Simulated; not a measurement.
# TiTe, PBE +U: a self-consistent calculation at fixed positions

Program: an electronic-structure code (development build), plane waves with its own PAW datasets. The cell is a known structure type with other elements put in, at an estimated volume. It was generated, and needn't be a real material.

## Input

Lengths are in Å, energies in eV and positions fractional. Keys for the starting density, mixing and convergence are left out.

```yaml
crystal:
  lattice:
    - [0.0, 3.18224592, 3.18224592]
    - [3.18224592, 0.0, 3.18224592]
    - [3.18224592, 3.18224592, 0.0]
  atoms:
    - { symbol: Ti, position: [0.0, 0.0, 0.0], spin: 2.0 }
    - { symbol: Te, position: [0.25, 0.25, 0.25] }
kpoints:
  mp_grid: { grid: [5, 5, 5], shift: [0.0, 0.0, 0.0] }
magnetization:
  spin_polarized: true
scf:
  occupations: { method: gaussian, width: 0.0638 }
hamiltonian:
  pseudopotentials: { kind: paw }
  xc: pbe
  hubbard:
    projectors: all-electron-ortho-atomic
    sites: [{ species: Ti, l: d, u_eff: 6.27 }]
basis:
  ecutwfc: 420
```

## Result

- Free energy: -9477.4692 eV per cell, -4738.7346 eV per atom (its zero depends on the PAW datasets)
- Energy extrapolated to zero smearing: -9477.4692 eV per cell
- Valence electrons: 28
- k-points at the start of the run: 10
- Spin: collinear
- Total spin moment of the cell: about 2.0 μB

Electrons near each atom are the smooth valence density's integral over a sphere (radii in Å: Ti 1.40, Te 1.40). The spheres may overlap, only waves up to 11 Å⁻¹ are summed, and the values aren't ionic charges. The spin moments are the program's own, from other spheres that don't overlap.

| Atom | Electrons | Spin moment, μB |
|---|---|---|
| Ti 1 | 10.66 | 1.67 |
| Te 2 | 14.40 | -0.03 |

Eigenvalues of the Hubbard occupation matrices (spin up; spin down):

- Ti 1 3d: 0.09 0.09 0.09 0.99 0.99; 0.02 0.02 0.07 0.07 0.07

Long-wave Fourier components of the smooth valence density, as its integral over the cell times exp(-iG·r), in electrons:

| h k l | d, Å | Re | Im |
|---|---|---|---|
| 0 1 0 | 3.675 | 8.29 | -11.1 |
| 1 0 0 | 3.675 | 8.29 | -11.1 |
| 0 0 1 | 3.675 | 8.29 | -11.1 |
| 1 1 1 | 3.675 | 8.29 | 11.1 |
| 0 1 1 | 3.182 | -2.28 | 0.00 |
| 1 0 1 | 3.182 | -2.28 | 0.00 |
| 1 1 0 | 3.182 | -2.28 | 0.00 |
| 0 1 -1 | 2.250 | 12.6 | 0.00 |
| 1 0 -1 | 2.250 | 12.6 | 0.00 |
| 1 2 1 | 2.250 | 12.6 | 0.00 |
| 1 -1 0 | 2.250 | 12.6 | 0.00 |
| 2 1 1 | 2.250 | 12.6 | 0.00 |
| 1 1 2 | 2.250 | 12.6 | 0.00 |
| 0 1 2 | 1.919 | 4.67 | 5.55 |

This state isn't known to be the ground state.
